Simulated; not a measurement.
# NiBr2B2, PBE: a self-consistent calculation at fixed positions

Program: an electronic-structure code (development build), plane waves with its own PAW datasets. The cell is a known structure type with other elements put in, then strained and with its atoms displaced. It was generated, and needn't be a real material.

## Input

Lengths are in Å, energies in eV and positions fractional. Keys for the starting density, mixing and convergence are left out.

```yaml
crystal:
  lattice:
    - [0.001418, -0.0024, 3.649403]
    - [4.058428, -2.618034, 1.827994]
    - [4.057413, 2.61866, -1.824843]
  atoms:
    - { symbol: Ni, position: [0.038574, 0.025016, 0.002086] }
    - { symbol: Br, position: [0.544503, 0.698278, 0.701381] }
    - { symbol: Br, position: [0.549944, 0.300044, 0.34039] }
    - { symbol: B, position: [0.782926, 0.67844, 0.303552] }
    - { symbol: B, position: [0.19409, 0.260202, 0.711336] }
kpoints:
  mp_grid: { grid: [6, 4, 4], shift: [0.5, 0.5, 0.5] }
magnetization:
  spin_polarized: false
scf:
  occupations: { method: fermi_dirac }
  lower_state_search: "off"
hamiltonian:
  pseudopotentials: { kind: paw }
  xc: pbe
basis:
  ecutwfc: 420
```

## Result

- Free energy: -11711.0756 eV per cell, -2342.2151 eV per atom (its zero depends on the PAW datasets)
- Energy extrapolated to zero smearing: -11711.0083 eV per cell
- Valence electrons: 38
- k-points at the start of the run: 48
- Spin: not polarised

Electrons near each atom are the smooth valence density's integral over a sphere (radii in Å: Ni 1.38, Br 1.40, B 1.15). The spheres may overlap, only waves up to 11 Å⁻¹ are summed, and the values aren't ionic charges.

| Atom | Electrons |
|---|---|
| Ni 1 | 17.31 |
| Br 2 | 6.05 |
| Br 3 | 6.11 |
| B 4 | 2.28 |
| B 5 | 2.36 |

Long-wave Fourier components of the smooth valence density, as its integral over the cell times exp(-iG·r), in electrons:

| h k l | d, Å | Re | Im |
|---|---|---|---|
| 0 0 1 | 4.399 | 10.7 | 0.41 |
| 0 1 0 | 4.399 | 11.5 | -2.61 |
| 0 1 1 | 4.058 | 12.6 | -1.32 |
| 1 1 0 | 3.329 | 12.3 | -6.95 |
| 1 0 -1 | 3.327 | 13.6 | -4.09 |
| 1 1 -1 | 2.995 | 7.59 | -4.12 |
| 1 0 0 | 2.992 | 8.42 | -1.65 |
| 0 1 -1 | 2.617 | 15.2 | -1.63 |
| 1 2 0 | 2.411 | 13.0 | -7.09 |
| 1 0 -2 | 2.409 | 14.3 | -2.72 |
| 1 1 1 | 2.409 | 13.6 | -5.84 |
| 1 -1 -1 | 2.407 | 14.8 | -1.46 |
| 0 1 2 | 2.403 | 14.3 | -2.99 |
| 0 2 1 | 2.403 | 13.9 | -4.37 |

This state isn't known to be the ground state.
